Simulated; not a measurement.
# Cu4S2O10, PBE +U: a self-consistent calculation at fixed positions

Program: an electronic-structure code (development build), plane waves with its own PAW datasets. The cell is strained, with displaced atoms. It was generated, and needn't be a real material.

## Input

Lengths are in Å, energies in eV and positions fractional. Keys for the starting density, mixing and convergence are left out.

```yaml
crystal:
  lattice:
    - [4.815445, 3.217833, -0.011817]
    - [4.820853, -3.225853, 0.003893]
    - [-0.607429, -3.205284, -6.58651]
  atoms:
    - { symbol: Cu, position: [0.508333, 0.992441, 0.006211], spin: 1.0 }
    - { symbol: Cu, position: [0.027128, 0.470985, 0.003374], spin: 1.0 }
    - { symbol: Cu, position: [0.877746, 0.081759, 0.791009], spin: 1.0 }
    - { symbol: Cu, position: [0.13623, 0.923416, 0.215456], spin: 1.0 }
    - { symbol: S, position: [0.283595, 0.599433, 0.682137] }
    - { symbol: S, position: [0.72188, 0.385365, 0.302802] }
    - { symbol: O, position: [0.47451, 0.70186, 0.78576] }
    - { symbol: O, position: [0.537742, 0.286705, 0.232876] }
    - { symbol: O, position: [0.858279, 0.295362, 0.528799] }
    - { symbol: O, position: [0.169928, 0.693332, 0.465213] }
    - { symbol: O, position: [0.14706, 0.148106, 0.99627] }
    - { symbol: O, position: [0.898057, 0.838448, 0.035663] }
    - { symbol: O, position: [0.423458, 0.299539, 0.759016] }
    - { symbol: O, position: [0.937623, 0.338169, 0.241834] }
    - { symbol: O, position: [0.575933, 0.709453, 0.252137] }
    - { symbol: O, position: [0.071015, 0.66291, 0.75821] }
kpoints:
  mp_grid: { grid: [4, 4, 3], shift: [0.0, 0.0, 0.0] }
magnetization:
  spin_polarized: true
scf:
  occupations: { method: tetrahedron }
hamiltonian:
  pseudopotentials: { kind: paw }
  xc: pbe
  hubbard: { projectors: atomic, sites: [{ species: Cu, l: d, u_eff: 4.14 }] }
basis:
  ecutwfc: 420
```

## Result

- Free energy: -33964.4957 eV per cell, -2122.7810 eV per atom (its zero depends on the PAW datasets)
- Valence electrons: 148
- k-points at the start of the run: 26
- Spin: collinear
- Total spin moment of the cell: about 2.0 μB

Electrons near each atom are the smooth valence density's integral over a sphere (radii in Å: Cu 1.40, S 1.32, O 0.95). The spheres may overlap, only waves up to 11 Å⁻¹ are summed, and the values aren't ionic charges. The spin moments are the program's own, from other spheres that don't overlap.

| Atom | Electrons | Spin moment, μB |
|---|---|---|
| Cu 1 | 18.66 | -0.50 |
| Cu 2 | 18.92 | 0.56 |
| Cu 3 | 18.40 | 0.55 |
| Cu 4 | 18.84 | 0.57 |
| S 5 | 10.15 | 0.00 |
| S 6 | 10.21 | 0.00 |
| O 7 | 5.85 | 0.01 |
| O 8 | 6.02 | 0.00 |
| O 9 | 5.92 | 0.02 |
| O 10 | 6.01 | 0.02 |
| O 11 | 5.75 | 0.22 |
| O 12 | 5.63 | 0.25 |
| O 13 | 5.88 | 0.00 |
| O 14 | 6.06 | 0.04 |
| O 15 | 5.72 | -0.04 |
| O 16 | 5.98 | 0.07 |

Long-wave Fourier components of the smooth valence density, as its integral over the cell times exp(-iG·r), in electrons:

| h k l | d, Å | Re | Im |
|---|---|---|---|
| 0 0 1 | 6.595 | 42.8 | -2.78 |
| 0 1 0 | 5.058 | 14.7 | -2.83 |
| 1 0 -1 | 5.038 | 11.8 | -2.55 |
| 1 0 0 | 4.876 | 24.5 | -4.42 |
| 0 1 1 | 4.867 | 23.0 | -4.06 |
| 1 1 0 | 4.798 | 10.1 | -1.97 |
| 1 1 -1 | 4.060 | -12.1 | -1.89 |
| 1 1 1 | 3.721 | -53.9 | 1.22 |
| 0 1 -1 | 3.493 | 10.3 | -0.38 |
| 1 0 -2 | 3.477 | 10.2 | -1.24 |
| 1 0 1 | 3.320 | -2.02 | -1.97 |
| 0 1 2 | 3.309 | -4.32 | -2.79 |
| 0 0 2 | 3.297 | -10.4 | -0.90 |
| 1 -1 -1 | 3.222 | 21.2 | 2.41 |

This state isn't known to be the ground state.
